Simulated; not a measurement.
# Zr2SeGe2, a composed functional: a self-consistent calculation at fixed positions

Program: an electronic-structure code (development build), plane waves with its own PAW datasets. The cell is a crystal's, with a point defect. It was generated, and needn't be a real material.

## Input

Lengths are in Å, energies in eV and positions fractional. Keys for the starting density, mixing and convergence are left out.

```yaml
crystal:
  lattice:
    - [3.625864, -0.006638, 0.007385]
    - [-0.006638, 3.605506, -0.007907]
    - [0.016481, -0.017646, 8.119282]
  atoms:
    - { symbol: Zr, position: [0.010643, 0.505477, 0.264865] }
    - { symbol: Zr, position: [0.487506, 0.017068, 0.735214] }
    - { symbol: Se, position: [0.496181, 0.988153, 0.375009] }
    - { symbol: Ge, position: [0.01275, 0.018107, 0.004157] }
    - { symbol: Ge, position: [0.507321, 0.508623, 0.991901] }
kpoints:
  mp_grid: { grid: [3, 3, 1], shift: [0, 0, 0] }
magnetization:
  spin_polarized: false
scf:
  occupations: { method: fermi_dirac, width: 0.0727 }
hamiltonian:
  pseudopotentials: { kind: paw }
  xc: { exchange: pbe, correlation: pbe, exx: { coeff: 0.129 } }
basis:
  ecutwfc: 420
```

## Result

The hybrid ran on the mesh above. Its free energy and density were then corrected to a 5×5×3 mesh, by adding the change that a PBE run showed between the two meshes.

- Free energy: -22433.2792 eV per cell, -4486.6558 eV per atom (its zero depends on the PAW datasets)
- Valence electrons: 68
- k-points at the start of the run: 5
- Spin: not polarised

Electrons near each atom are the smooth valence density's integral over a sphere (radii in Å: Zr 1.40, Se 1.40, Ge 1.40). The spheres may overlap, only waves up to 11 Å⁻¹ are summed, and the values aren't ionic charges.

| Atom | Electrons |
|---|---|
| Zr 1 | 10.10 |
| Zr 2 | 9.85 |
| Se 3 | 15.25 |
| Ge 4 | 13.33 |
| Ge 5 | 13.33 |

Long-wave Fourier components of the smooth valence density, as its integral over the cell times exp(-iG·r), in electrons:

| h k l | d, Å | Re | Im |
|---|---|---|---|
| 0 0 1 | 8.119 | 13.7 | -10.3 |
| 0 0 2 | 4.060 | 6.85 | 13.3 |
| 1 0 0 | 3.626 | -12.0 | -1.70 |
| 0 1 0 | 3.606 | 11.9 | -0.23 |
| 1 0 1 | 3.316 | 7.96 | -5.65 |
| 1 0 -1 | 3.306 | 8.30 | 5.47 |
| 0 1 -1 | 3.300 | -9.62 | -5.17 |
| 0 1 1 | 3.290 | -6.67 | 2.75 |
| 1 0 2 | 2.710 | 0.12 | -9.40 |
| 0 0 3 | 2.706 | 27.7 | -6.47 |
| 0 1 -2 | 2.702 | 1.09 | -7.17 |
| 1 0 -2 | 2.699 | -0.25 | 10.2 |
| 0 1 2 | 2.690 | -0.90 | 6.78 |
| 1 -1 0 | 2.561 | -1.67 | 0.12 |

This state isn't known to be the ground state.
